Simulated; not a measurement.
# Pb2Bi2Br2O4, a composed functional: a self-consistent calculation at fixed positions

Program: an electronic-structure code (development build), plane waves with its own PAW datasets. The cell is a known structure type with other elements put in, at an estimated volume. It was generated, and needn't be a real material.

## Input

Lengths are in Å, energies in eV and positions fractional. Keys for the starting density, mixing and convergence are left out.

```yaml
crystal:
  lattice:
    - [-5.712552, 0.0, 0.0]
    - [0.0, -5.659761, 0.0]
    - [2.856276, 0.0, 6.306954]
  atoms:
    - { symbol: Pb, position: [0.385, 0.75, 0.77] }
    - { symbol: Pb, position: [0.615, 0.25, 0.23] }
    - { symbol: Bi, position: [0.09, 0.75, 0.18] }
    - { symbol: Bi, position: [0.91, 0.25, 0.82] }
    - { symbol: Br, position: [0.75, 0.75, 0.5] }
    - { symbol: Br, position: [0.25, 0.25, 0.5] }
    - { symbol: O, position: [0.75, 0.0, 0.0] }
    - { symbol: O, position: [0.25, 0.5, 0.0] }
    - { symbol: O, position: [0.25, 0.0, 0.0] }
    - { symbol: O, position: [0.75, 0.5, 0.0] }
kpoints:
  mp_grid: { grid: [4, 3, 3], shift: [0.5, 0.0, 0.0] }
magnetization:
  spin_polarized: false
scf:
  occupations: { method: fermi_dirac, width: 0.0351 }
  lower_state_search: "off"
hamiltonian:
  pseudopotentials: { kind: paw }
  xc: { exchange: { slater: 0.69, rpbe: 0.31 }, correlation: pbe }
basis:
  ecutwfc: 420
```

## Result

- Free energy: -55117.6303 eV per cell, -5511.7630 eV per atom (its zero depends on the PAW datasets)
- Energy extrapolated to zero smearing: -55117.6303 eV per cell
- Valence electrons: 96
- k-points at the start of the run: 12
- Spin: not polarised

Electrons near each atom are the smooth valence density's integral over a sphere (radii in Å: Pb 1.40, Bi 1.40, Br 1.40, O 0.95). The spheres may overlap, only waves up to 11 Å⁻¹ are summed, and the values aren't ionic charges.

| Atom | Electrons |
|---|---|
| Pb 1 | 11.83 |
| Pb 2 | 11.83 |
| Bi 3 | 12.64 |
| Bi 4 | 12.64 |
| Br 5 | 6.01 |
| Br 6 | 6.01 |
| O 7 | 5.54 |
| O 8 | 5.54 |
| O 9 | 5.54 |
| O 10 | 5.54 |

Long-wave Fourier components of the smooth valence density, as the integral over the cell of the density times exp(-iG·r), in electrons:

| h k l | d, Å | Re | Im |
|---|---|---|---|
| 0 0 1 | 6.307 | 24.7 | 0.00 |
| 1 0 0 | 5.204 | 3.17 | 0.00 |
| 1 0 -1 | 5.204 | 3.17 | 0.00 |
| 0 1 1 | 4.212 | -0.71 | 0.00 |
| 0 1 -1 | 4.212 | 0.71 | 0.00 |
| 1 1 0 | 3.831 | 14.4 | 0.00 |
| 1 1 -1 | 3.831 | -14.4 | 0.00 |
| 1 -1 0 | 3.831 | -14.4 | 0.00 |
| 1 -1 -1 | 3.831 | 14.4 | 0.00 |
| 1 0 1 | 3.386 | 7.16 | 0.00 |
| 1 0 -2 | 3.386 | 7.16 | 0.00 |
| 0 0 2 | 3.154 | -1.04 | 0.00 |
| 1 1 1 | 2.906 | 32.1 | 0.00 |
| 1 1 -2 | 2.906 | -32.1 | 0.00 |

This state isn't known to be the ground state.
